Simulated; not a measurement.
# Mg4Pt2Si2, a composed functional: a self-consistent calculation at fixed positions

Program: an electronic-structure code (development build), plane waves with its own PAW datasets. The cell is a crystal's, with a point defect. It was generated, and needn't be a real material.

## Input

Lengths are in Å, energies in eV and positions fractional. Keys for the starting density, mixing and convergence are left out.

```yaml
crystal:
  lattice:
    - [2.10299, 3.764904, 0.005687]
    - [-2.022609, 3.718496, -0.001696]
    - [0.014824, 0.004627, 8.668066]
  atoms:
    - { symbol: Mg, position: [0.344886, 0.329986, 0.579564] }
    - { symbol: Mg, position: [0.667317, 0.657686, 0.072768] }
    - { symbol: Pt, position: [0.333602, 0.339442, 0.922269] }
    - { symbol: Mg, position: [0.66533, 0.675967, 0.428913] }
    - { symbol: Pt, position: [0.333393, 0.335225, 0.250803] }
    - { symbol: Mg, position: [0.662222, 0.660371, 0.746007] }
    - { symbol: Si, position: [0.009957, 0.011948, 0.248167] }
    - { symbol: Si, position: [0.000514, 0.99084, 0.75421] }
kpoints:
  mp_grid: { grid: [5, 5, 2], shift: [0.0, 0.5, 0.0] }
magnetization:
  spin_polarized: false
scf:
  occupations: { method: fermi_dirac }
  lower_state_search: "off"
hamiltonian:
  pseudopotentials: { kind: paw }
  xc:
    exchange: { pbe: { weight: 1.0, kappa: 1.127, mu: 0.1732 } }
    correlation: lda
basis:
  ecutwfc: 420
```

## Result

- Free energy: -34104.1540 eV per cell, -4263.0193 eV per atom (its zero depends on the PAW datasets)
- Energy extrapolated to zero smearing: -34104.1178 eV per cell
- Valence electrons: 84
- k-points at the start of the run: 26
- Spin: not polarised

Electrons near each atom are the smooth valence density's integral over a sphere (radii in Å: Mg 1.40, Pt 1.40, Si 1.40). The spheres may overlap, only waves up to 11 Å⁻¹ are summed, and the values aren't ionic charges.

| Atom | Electrons |
|---|---|
| Mg 1 | 9.10 |
| Mg 2 | 9.11 |
| Pt 3 | 17.01 |
| Mg 4 | 9.12 |
| Pt 5 | 17.25 |
| Mg 6 | 9.50 |
| Si 7 | 3.57 |
| Si 8 | 3.41 |

Long-wave Fourier components of the smooth valence density, as the integral over the cell of the density times exp(-iG·r), in electrons:

| h k l | d, Å | Re | Im |
|---|---|---|---|
| 0 0 1 | 8.668 | 6.41 | -3.18 |
| 0 0 2 | 4.334 | -4.25 | 4.41 |
| 1 1 0 | 3.741 | -23.5 | 9.04 |
| 1 0 0 | 3.646 | -25.5 | -8.59 |
| 0 1 0 | 3.579 | -25.2 | -8.44 |
| 1 1 1 | 3.436 | 1.93 | 5.18 |
| 1 1 -1 | 3.433 | -4.40 | 1.79 |
| 1 0 1 | 3.365 | -4.78 | -3.33 |
| 1 0 -1 | 3.357 | 2.01 | -4.44 |
| 0 1 -1 | 3.311 | 0.32 | -4.42 |
| 0 1 1 | 3.305 | -6.21 | -3.03 |
| 0 0 3 | 2.889 | 1.19 | 7.33 |
| 1 1 2 | 2.833 | -5.62 | -3.31 |
| 1 1 -2 | 2.830 | 0.85 | 0.09 |

This state isn't known to be the ground state.
